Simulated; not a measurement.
# SnCoS4Cu2, a composed functional: a self-consistent calculation at fixed positions

Program: an electronic-structure code (development build), plane waves with its own PAW datasets. The cell matches entry 1533607 of the Crystallography Open Database, at 1.048 times its volume per atom.

## Input

Lengths are in Å, energies in eV and positions fractional. Keys for the starting density, mixing and convergence are left out.

```yaml
crystal:
  lattice:
    - [-2.74038144, 2.74038144, 5.47964552]
    - [2.74038144, -2.74038144, 5.47964552]
    - [2.74038144, 2.74038144, -5.47964552]
  atoms:
    - { symbol: Sn, position: [0.5, 0.5, 0.0] }
    - { symbol: Co, position: [0.0, 0.0, 0.0] }
    - { symbol: S, position: [0.3753, 0.3753, 0.4842] }
    - { symbol: S, position: [0.6247, 0.1089, 0.0] }
    - { symbol: S, position: [0.8911, 0.8911, 0.5158] }
    - { symbol: S, position: [0.1089, 0.6247, 0.0] }
    - { symbol: Cu, position: [0.75, 0.25, 0.5] }
    - { symbol: Cu, position: [0.25, 0.75, 0.5] }
kpoints:
  mp_grid: { grid: [4, 4, 5], shift: [0.5, 0.5, 0.5] }
magnetization:
  spin_polarized: false
scf:
  occupations: { method: fermi_dirac }
  lower_state_search: "off"
hamiltonian:
  pseudopotentials: { kind: paw }
  xc: { exchange: r2scan, correlation: pbesol }
basis:
  ecutwfc: 500
```

## Result

- Free energy: -28091.9324 eV per cell, -3511.4915 eV per atom (its zero depends on the PAW datasets)
- Energy extrapolated to zero smearing: -28091.7913 eV per cell
- Valence electrons: 93
- k-points at the start of the run: 26
- Spin: not polarised

Electrons near each atom are the smooth valence density's integral over a sphere (radii in Å: Sn 1.40, Co 1.39, S 1.32, Cu 1.40). The spheres may overlap, only waves up to 11 Å⁻¹ are summed, and the values aren't ionic charges.

| Atom | Electrons |
|---|---|
| Sn 1 | 12.23 |
| Co 2 | 16.41 |
| S 3 | 5.43 |
| S 4 | 5.43 |
| S 5 | 5.43 |
| S 6 | 5.43 |
| Cu 7 | 18.69 |
| Cu 8 | 18.69 |

Long-wave Fourier components of the smooth valence density, as its integral over the cell times exp(-iG·r), in electrons:

| h k l | d, Å | Re | Im |
|---|---|---|---|
| 1 1 -1 | 5.480 | -9.91 | 0.00 |
| 1 0 -1 | 4.902 | 4.65 | 0.00 |
| 0 1 0 | 4.902 | 4.65 | 0.00 |
| 0 1 -1 | 4.902 | 4.65 | 0.00 |
| 1 0 0 | 4.902 | 4.65 | 0.00 |
| 1 -1 0 | 3.876 | -8.44 | 0.00 |
| 0 0 1 | 3.876 | -8.44 | 0.00 |
| 2 0 -1 | 3.164 | 51.1 | -11.4 |
| 1 1 -2 | 3.164 | 51.1 | 11.4 |
| 0 2 -1 | 3.164 | 51.1 | -11.4 |
| 1 1 0 | 3.164 | 51.1 | 11.4 |
| 2 1 -2 | 3.040 | 4.12 | 0.00 |
| 1 2 -2 | 3.040 | 4.12 | 0.00 |
| 1 2 -1 | 3.040 | 4.12 | 0.00 |

This state isn't known to be the ground state.
